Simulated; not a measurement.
# HfGe6Fe6, a composed functional: a self-consistent calculation at fixed positions

Program: an electronic-structure code (development build), plane waves with its own PAW datasets. The cell is strained, with displaced atoms. It was generated, and needn't be a real material.

## Input

Lengths are in Å, energies in eV and positions fractional. Keys for the starting density, mixing and convergence are left out.

```yaml
crystal:
  lattice:
    - [2.607563, 4.478867, -0.096548]
    - [-2.478028, 4.40408, -0.06679]
    - [-0.047686, -0.151118, 8.222244]
  atoms:
    - { symbol: Hf, position: [0.989939, 0.004263, 0.004575] }
    - { symbol: Ge, position: [0.349362, 0.321569, 0.507513] }
    - { symbol: Ge, position: [0.684414, 0.642067, 0.503241] }
    - { symbol: Ge, position: [0.328688, 0.358814, 0.000296] }
    - { symbol: Ge, position: [0.659508, 0.651266, 0.993266] }
    - { symbol: Ge, position: [0.996031, 0.996843, 0.356148] }
    - { symbol: Ge, position: [0.009266, 0.995681, 0.660303] }
    - { symbol: Fe, position: [0.511612, 0.497888, 0.240255] }
    - { symbol: Fe, position: [0.472834, 0.004733, 0.242684] }
    - { symbol: Fe, position: [0.995513, 0.504633, 0.246818] }
    - { symbol: Fe, position: [0.016296, 0.501625, 0.734607] }
    - { symbol: Fe, position: [0.502646, 0.019632, 0.752742] }
    - { symbol: Fe, position: [0.49734, 0.493777, 0.757745] }
kpoints:
  mp_grid: { grid: [4, 4, 3], shift: [0.5, 0.0, 0.0] }
magnetization:
  spin_polarized: false
scf:
  occupations: { method: fermi_dirac }
  lower_state_search: "off"
hamiltonian:
  pseudopotentials: { kind: paw }
  xc: { exchange: { b88: 0.19, rpbe: 0.81 }, correlation: lyp }
basis:
  ecutwfc: 420
```

## Result

- Free energy: -68451.4686 eV per cell, -5265.4976 eV per atom (its zero depends on the PAW datasets)
- Energy extrapolated to zero smearing: -68451.1105 eV per cell
- Valence electrons: 206
- k-points at the start of the run: 24
- Spin: not polarised

Electrons near each atom are the smooth valence density's integral over a sphere (radii in Å: Hf 1.40, Ge 1.40, Fe 1.40). The spheres may overlap, only waves up to 11 Å⁻¹ are summed, and the values aren't ionic charges.

| Atom | Electrons |
|---|---|
| Hf 1 | 23.86 |
| Ge 2 | 13.17 |
| Ge 3 | 13.10 |
| Ge 4 | 13.35 |
| Ge 5 | 13.33 |
| Ge 6 | 13.05 |
| Ge 7 | 13.11 |
| Fe 8 | 15.99 |
| Fe 9 | 15.92 |
| Fe 10 | 15.94 |
| Fe 11 | 16.06 |
| Fe 12 | 16.02 |
| Fe 13 | 16.11 |

Long-wave Fourier components of the smooth valence density, as its integral over the cell times exp(-iG·r), in electrons:

| h k l | d, Å | Re | Im |
|---|---|---|---|
| 0 0 1 | 8.218 | 10.7 | 1.47 |
| 1 0 0 | 4.468 | -5.96 | -0.61 |
| 1 1 0 | 4.438 | -2.26 | 2.29 |
| 0 1 0 | 4.357 | -9.36 | -3.22 |
| 0 0 2 | 4.109 | -21.3 | -5.23 |
| 1 0 -1 | 3.972 | 2.74 | 0.90 |
| 1 1 -1 | 3.966 | 16.8 | 0.77 |
| 1 0 1 | 3.880 | 4.74 | -0.97 |
| 0 1 -1 | 3.863 | 4.41 | 1.40 |
| 1 1 1 | 3.846 | 5.22 | 0.15 |
| 0 1 1 | 3.836 | 7.58 | 0.23 |
| 1 1 -2 | 3.071 | 16.9 | -3.78 |
| 1 0 -2 | 3.067 | 16.8 | 5.78 |
| 0 1 -2 | 3.002 | 12.8 | -1.68 |

This state isn't known to be the ground state.
